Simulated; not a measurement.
# Zn6Ag3Au3, PBE: a self-consistent calculation at fixed positions

Program: an electronic-structure code (development build), plane waves with its own PAW datasets. The cell is a slab in vacuum. It was generated, and needn't be a real material.

## Input

Lengths are in Å, energies in eV and positions fractional. Keys for the starting density, mixing and convergence are left out.

```yaml
crystal:
  lattice:
    - [4.333516, 0.0, 0.0]
    - [2.088749, 3.790284, 0.0]
    - [0.0, 0.0, 20.514002]
  atoms:
    - { symbol: Zn, position: [0.406961, 0.334008, 0.06372] }
    - { symbol: Zn, position: [0.683474, 0.631988, 0.245805] }
    - { symbol: Zn, position: [0.075344, 0.065444, 0.412941] }
    - { symbol: Zn, position: [0.986445, 0.996098, 0.147545] }
    - { symbol: Zn, position: [0.465713, 0.305239, 0.313906] }
    - { symbol: Zn, position: [0.760317, 0.649551, 0.491619] }
    - { symbol: Ag, position: [0.967409, 0.049375, 0.017708] }
    - { symbol: Ag, position: [0.418195, 0.306305, 0.19122] }
    - { symbol: Ag, position: [0.676095, 0.749732, 0.374571] }
    - { symbol: Au, position: [0.698339, 0.726436, 0.11101] }
    - { symbol: Au, position: [0.062169, 0.001972, 0.270966] }
    - { symbol: Au, position: [0.517775, 0.291898, 0.452449] }
kpoints:
  mp_grid: { grid: [5, 5, 1], shift: [0.5, 0.5, 0.0] }
magnetization:
  spin_polarized: false
scf:
  occupations: { method: fermi_dirac }
  lower_state_search: "off"
hamiltonian:
  pseudopotentials: { kind: paw }
  xc: pbe
basis:
  ecutwfc: 420
```

## Result

- Free energy: -82129.9229 eV per cell, -6844.1602 eV per atom (its zero depends on the PAW datasets)
- Energy extrapolated to zero smearing: -82129.8557 eV per cell
- Valence electrons: 186
- k-points at the start of the run: 13
- Spin: not polarised

Electrons near each atom are the smooth valence density's integral over a sphere (radii in Å: Zn 1.40, Ag 1.40, Au 1.40). The spheres may overlap, only waves up to 11 Å⁻¹ are summed, and the values aren't ionic charges.

| Atom | Electrons |
|---|---|
| Zn 1 | 11.47 |
| Zn 2 | 11.67 |
| Zn 3 | 11.64 |
| Zn 4 | 11.88 |
| Zn 5 | 11.59 |
| Zn 6 | 11.34 |
| Ag 7 | 18.02 |
| Ag 8 | 18.37 |
| Ag 9 | 18.40 |
| Au 10 | 18.08 |
| Au 11 | 18.12 |
| Au 12 | 18.10 |

Long-wave Fourier components of the smooth valence density, as its integral over the cell times exp(-iG·r), in electrons:

| h k l | d, Å | Re | Im |
|---|---|---|---|
| 0 0 1 | 20.514 | -2.08 | -113 |
| 0 0 2 | 10.257 | 6.92 | -1.22 |
| 0 0 3 | 6.838 | -6.43 | -34.6 |
| 0 0 4 | 5.128 | 9.67 | 6.85 |
| 0 0 5 | 4.103 | 1.37 | -25.2 |
| 1 0 0 | 3.795 | -12.9 | 25.6 |
| 0 1 0 | 3.790 | 15.2 | -9.42 |
| 1 0 1 | 3.732 | 26.4 | 4.00 |
| 1 0 -1 | 3.732 | 6.06 | -20.7 |
| 1 1 0 | 3.729 | 8.98 | 6.23 |
| 0 1 1 | 3.727 | 8.44 | -12.9 |
| 0 1 -1 | 3.727 | 16.3 | 4.50 |
| 1 1 1 | 3.669 | 17.0 | 4.65 |
| 1 1 -1 | 3.669 | 10.5 | 12.2 |

This state isn't known to be the ground state.
